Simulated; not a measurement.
# TiS2Li, HSE06: a self-consistent calculation at fixed positions

Program: an electronic-structure code (development build), plane waves with its own PAW datasets. The cell is strained, with displaced atoms. It was generated, and needn't be a real material.

## Input

Lengths are in Å, energies in eV and positions fractional. Keys for the starting density, mixing and convergence are left out.

```yaml
crystal:
  lattice:
    - [3.42334, 0.015149, -0.010057]
    - [-1.69855, 3.013889, 0.030351]
    - [-0.016818, 0.048896, 5.73403]
  atoms:
    - { symbol: Ti, position: [0.932431, 0.969419, 0.979503], spin: 1.0 }
    - { symbol: S, position: [0.362168, 0.693462, 0.302554], spin: 0.0 }
    - { symbol: S, position: [0.698381, 0.338635, 0.73044], spin: 0.0 }
    - { symbol: Li, position: [0.00272, 0.988693, 0.490161], spin: 0.0 }
kpoints:
  mp_grid: { grid: [6, 6, 3], shift: [0, 0, 0] }
magnetization:
  spin_polarized: true
scf:
  occupations: { method: gaussian, width: 0.0107 }
hamiltonian:
  pseudopotentials: { kind: paw }
  xc: hse06
basis:
  ecutwfc: 420
```

## Result

- Free energy: -4513.8370 eV per cell, -1128.4592 eV per atom (its zero depends on the PAW datasets)
- Energy extrapolated to zero smearing: -4513.8370 eV per cell
- Valence electrons: 27
- k-points at the start of the run: 56
- Spin: collinear
- Total spin moment of the cell: about 1.0 μB

Electrons near each atom are the smooth valence density's integral over a sphere (radii in Å: Ti 1.40, S 1.32, Li 1.40). The spheres may overlap, only waves up to 11 Å⁻¹ are summed, and the values aren't ionic charges. The spin moments are the program's own, from other spheres that don't overlap.

| Atom | Electrons | Spin moment, μB |
|---|---|---|
| Ti 1 | 10.84 | 0.73 |
| S 2 | 5.44 | -0.01 |
| S 3 | 5.56 | 0.00 |
| Li 4 | 3.59 | 0.00 |

Long-wave Fourier components of the smooth valence density, as its integral over the cell times exp(-iG·r), in electrons:

| h k l | d, Å | Re | Im |
|---|---|---|---|
| 0 0 1 | 5.733 | 5.32 | 1.30 |
| 0 1 0 | 3.021 | 6.68 | 1.77 |
| 1 0 0 | 2.990 | 5.91 | 3.50 |
| 1 -1 0 | 2.967 | 5.91 | 1.78 |
| 0 0 2 | 2.867 | 4.05 | 3.00 |
| 0 1 1 | 2.692 | 8.59 | 0.98 |
| 1 0 1 | 2.654 | 0.79 | 4.32 |
| 0 1 -1 | 2.654 | 1.44 | 0.38 |
| 1 -1 -1 | 2.650 | 1.90 | 0.91 |
| 1 0 -1 | 2.647 | 8.44 | 1.69 |
| 1 -1 1 | 2.621 | 7.96 | 1.59 |
| 0 1 2 | 2.097 | 6.11 | 2.52 |
| 1 -1 -2 | 2.076 | 8.07 | -0.22 |
| 1 0 2 | 2.072 | 6.70 | 2.72 |

A later search on this cell and these settings reached a state 14 meV per atom lower, so the state above isn't the ground state. A hybrid can settle in a wrong state on a partly filled d or f shell, so these values are doubtful.
